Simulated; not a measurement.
# Ni2Se2, r2SCAN +U: a self-consistent calculation at fixed positions

Program: an electronic-structure code (development build), plane waves with its own PAW datasets. The cell is a known structure type with other elements put in, at an estimated volume. It was generated, and needn't be a real material.

## Input

Lengths are in Å, energies in eV and positions fractional. Keys for the starting density, mixing and convergence are left out.

```yaml
crystal:
  lattice:
    - [5.24030816, 2.62015408, 2.62015408]
    - [2.62015408, 5.24030816, 2.62015408]
    - [2.62015408, 2.62015408, 5.24030816]
  atoms:
    - { symbol: Ni, position: [0.0, 0.0, 0.0], spin: 2.0 }
    - { symbol: Ni, position: [0.5, 0.5, 0.5], spin: 2.0 }
    - { symbol: Se, position: [0.25, 0.25, 0.25] }
    - { symbol: Se, position: [0.75, 0.75, 0.75] }
kpoints:
  mp_grid: { grid: [6, 6, 6], shift: [0.0, 0.0, 0.0] }
magnetization:
  spin_polarized: true
scf:
  occupations: { method: fermi_dirac }
hamiltonian:
  pseudopotentials: { kind: paw }
  xc: r2scan
  hubbard:
    projectors: all-electron-ortho-atomic
    sites: [{ species: Ni, l: d, u_eff: 4.8 }]
basis:
  ecutwfc: 500
```

## Result

- Free energy: -22645.6991 eV per cell, -5661.4248 eV per atom (its zero depends on the PAW datasets)
- Energy extrapolated to zero smearing: -22645.6989 eV per cell
- Valence electrons: 68
- k-points at the start of the run: 112 (the crystal's symmetry wasn't imposed)
- Spin: collinear
- Total spin moment of the cell: about 0.0 μB

Electrons near each atom are the smooth valence density's integral over a sphere (radii in Å: Ni 1.38, Se 1.40). The spheres may overlap, only waves up to 11 Å⁻¹ are summed, and the values aren't ionic charges. The spin moments are the program's own, from other spheres that don't overlap.

| Atom | Electrons | Spin moment, μB |
|---|---|---|
| Ni 1 | 17.18 | -1.58 |
| Ni 2 | 17.18 | 1.58 |
| Se 3 | 15.27 | 0.00 |
| Se 4 | 15.27 | 0.00 |

Long-wave Fourier components of the smooth valence density, as the integral over the cell of the density times exp(-iG·r), in electrons:

| h k l | d, Å | Re | Im |
|---|---|---|---|
| 0 1 1 | 3.026 | 5.03 | 0.00 |
| 1 0 1 | 3.026 | 5.03 | 0.00 |
| 1 1 0 | 3.026 | 5.03 | 0.00 |
| 2 2 2 | 3.026 | 5.03 | 0.00 |
| 1 1 2 | 2.620 | 44.9 | 0.00 |
| 2 1 1 | 2.620 | 44.9 | 0.00 |
| 1 2 1 | 2.620 | 44.9 | 0.00 |
| 2 3 3 | 1.853 | 34.0 | 0.00 |
| 1 0 -1 | 1.853 | 34.0 | 0.00 |
| 3 2 3 | 1.853 | 34.0 | 0.00 |
| 3 3 2 | 1.853 | 34.0 | 0.00 |
| 0 1 -1 | 1.853 | 34.0 | 0.00 |
| 1 -1 0 | 1.853 | 34.0 | 0.00 |
| 3 3 4 | 1.580 | 4.85 | 0.00 |

This state isn't known to be the ground state.
